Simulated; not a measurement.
# Ca2Co2N2, r2SCAN with spin-orbit coupling: a self-consistent calculation at fixed positions

Program: an electronic-structure code (development build), plane waves with its own PAW datasets. The cell is a known structure type with other elements put in, then strained and with its atoms displaced. It was generated, and needn't be a real material.

## Input

Lengths are in Å, energies in eV and positions fractional. Keys for the starting density, mixing and convergence are left out.

```yaml
crystal:
  lattice:
    - [3.47404, 0.01823, 0.154507]
    - [0.01823, 3.565165, -0.006847]
    - [0.302447, -0.013404, 6.939925]
  atoms:
    - { symbol: Ca, position: [0.005599, 0.989095, 0.249288] }
    - { symbol: Ca, position: [0.995236, 0.981559, 0.749903] }
    - { symbol: Co, position: [0.50746, 0.501772, 0.002763], spin: 3, spin_axis: [0.04354, -0.00193, 0.99905] }
    - { symbol: Co, position: [0.506466, 0.50268, 0.505358], spin: 3, spin_axis: [0.04354, -0.00193, 0.99905] }
    - { symbol: "N", position: [0.002068, 0.503531, 0.998558] }
    - { symbol: "N", position: [0.500911, 0.000669, 0.498344] }
kpoints:
  mp_grid: { grid: [5, 5, 3], shift: [0.5, 0.0, 0.5] }
magnetization:
  noncollinear: true
  spin_orbit: true
scf:
  occupations: { method: fermi_dirac }
hamiltonian:
  pseudopotentials: { kind: paw_fr }
  xc: r2scan
basis:
  ecutwfc: 500
```

## Result

- Free energy: -14675.7013 eV per cell, -2445.9502 eV per atom (its zero depends on the PAW datasets)
- Energy extrapolated to zero smearing: -14675.6670 eV per cell
- Valence electrons: 64
- k-points at the start of the run: 75
- Spin: spinor wavefunctions
- Total spin moment of the cell: about (0.1, 0.0, 3.1) μB

Electrons near each atom are the smooth valence density's integral over a sphere (radii in Å: Ca 1.40, Co 1.39, N 1.02). The spheres may overlap, only waves up to 11 Å⁻¹ are summed, and the values aren't ionic charges. The spin moments are the program's own, under a smooth weight round each atom that overlaps its neighbours', so an atom can show some of a neighbour's spin and they needn't add up to the total.

| Atom | Electrons | Spin moment (x, y, z), μB |
|---|---|---|
| Ca 1 | 8.67 | 0.00, 0.00, -0.03 |
| Ca 2 | 8.67 | 0.00, 0.00, -0.03 |
| Co 3 | 17.64 | 0.05, 0.00, 1.20 |
| Co 4 | 17.34 | 0.08, 0.00, 1.81 |
| N 5 | 5.12 | 0.01, 0.00, 0.30 |
| N 6 | 5.07 | 0.02, 0.00, 0.52 |

Long-wave Fourier components of the smooth valence density, as its integral over the cell times exp(-iG·r), in electrons:

| h k l | d, Å | Re | Im |
|---|---|---|---|
| 0 0 1 | 6.920 | 0.04 | 0.25 |
| 0 1 0 | 3.565 | -14.3 | 1.65 |
| 1 0 0 | 3.464 | -14.2 | 1.12 |
| 0 0 2 | 3.460 | 21.8 | -1.29 |
| 1 0 1 | 3.213 | 6.83 | -0.12 |
| 0 1 -1 | 3.175 | -6.92 | 0.34 |
| 0 1 1 | 3.163 | -7.48 | -0.28 |
| 1 0 -1 | 2.994 | 7.22 | 0.15 |
| 1 0 2 | 2.563 | -32.6 | 2.12 |
| 1 1 0 | 2.498 | 26.3 | -0.33 |
| 0 1 -2 | 2.489 | -31.8 | -1.61 |
| 0 1 2 | 2.477 | -31.7 | 0.61 |
| 1 -1 0 | 2.471 | 26.1 | -1.58 |
| 1 1 1 | 2.396 | -0.44 | 0.20 |

This state isn't known to be the ground state.
